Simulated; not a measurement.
# IAuCl4Cs2Pd, r2SCAN: a self-consistent calculation at fixed positions

Program: an electronic-structure code (development build), plane waves with its own PAW datasets. The cell is a crystal's, with a point defect. It was generated, and needn't be a real material.

## Input

Lengths are in Å, energies in eV and positions fractional. Keys for the starting density, mixing and convergence are left out.

```yaml
crystal:
  lattice:
    - [-3.941144, 4.054488, 4.31627]
    - [3.842654, -4.154608, 4.317746]
    - [3.872148, 4.085611, -4.406985]
  atoms:
    - { symbol: I, position: [0.325834, 0.32581, 0.941115] }
    - { symbol: Au, position: [0.617046, 0.608152, 0.968048] }
    - { symbol: Cl, position: [0.245534, 0.227868, 0.43528] }
    - { symbol: Cl, position: [0.222407, 0.797897, 0.989693] }
    - { symbol: Cl, position: [0.788433, 0.789367, 0.579013] }
    - { symbol: Cl, position: [0.78612, 0.220772, 0.011393] }
    - { symbol: Cs, position: [0.772749, 0.229601, 0.475767] }
    - { symbol: Cs, position: [0.278328, 0.758032, 0.50879] }
    - { symbol: Pd, position: [0.013825, 0.008595, 0.9998] }
kpoints:
  mp_grid: { grid: [3, 3, 3], shift: [0.0, 0.5, 0.0] }
magnetization:
  spin_polarized: false
scf:
  occupations: { method: fermi_dirac }
  lower_state_search: "off"
hamiltonian:
  pseudopotentials: { kind: paw }
  xc: r2scan
total_charge: 2
basis:
  ecutwfc: 500
```

## Result

- Free energy: -43402.2525 eV per cell, -4822.4725 eV per atom (its zero depends on the PAW datasets)
- Energy extrapolated to zero smearing: -43402.0922 eV per cell
- Valence electrons: 98
- k-points at the start of the run: 14
- Spin: not polarised

Electrons near each atom are the smooth valence density's integral over a sphere (radii in Å: I 1.40, Au 1.40, Cl 1.28, Cs 1.40, Pd 1.40). The spheres may overlap, only waves up to 11 Å⁻¹ are summed, and the values aren't ionic charges.

| Atom | Electrons |
|---|---|
| I 1 | 14.98 |
| Au 2 | 17.66 |
| Cl 3 | 6.08 |
| Cl 4 | 6.09 |
| Cl 5 | 6.10 |
| Cl 6 | 6.07 |
| Cs 7 | 6.65 |
| Cs 8 | 6.65 |
| Pd 9 | 17.04 |

Long-wave Fourier components of the smooth valence density, as its integral over the cell times exp(-iG·r), in electrons:

| h k l | d, Å | Re | Im |
|---|---|---|---|
| 0 1 -1 | 5.990 | 1.19 | 1.98 |
| 1 0 0 | 5.854 | 0.53 | -3.32 |
| 1 0 -1 | 5.819 | -0.80 | 2.26 |
| 0 1 0 | 5.686 | 2.47 | -3.53 |
| 1 -1 0 | 5.648 | 34.5 | 0.15 |
| 0 0 1 | 5.549 | 33.1 | 8.18 |
| 1 1 -1 | 4.315 | 20.1 | -4.65 |
| 1 -1 1 | 4.069 | 31.6 | 5.31 |
| 1 -1 -1 | 3.856 | 30.0 | -10.7 |
| 1 1 -2 | 3.461 | 19.5 | -5.21 |
| 2 0 -1 | 3.431 | 15.8 | -8.07 |
| 0 2 -1 | 3.427 | 18.8 | -3.09 |
| 1 1 0 | 3.354 | 15.8 | -5.79 |
| 1 -2 1 | 3.354 | -7.93 | -2.45 |

This state isn't known to be the ground state.
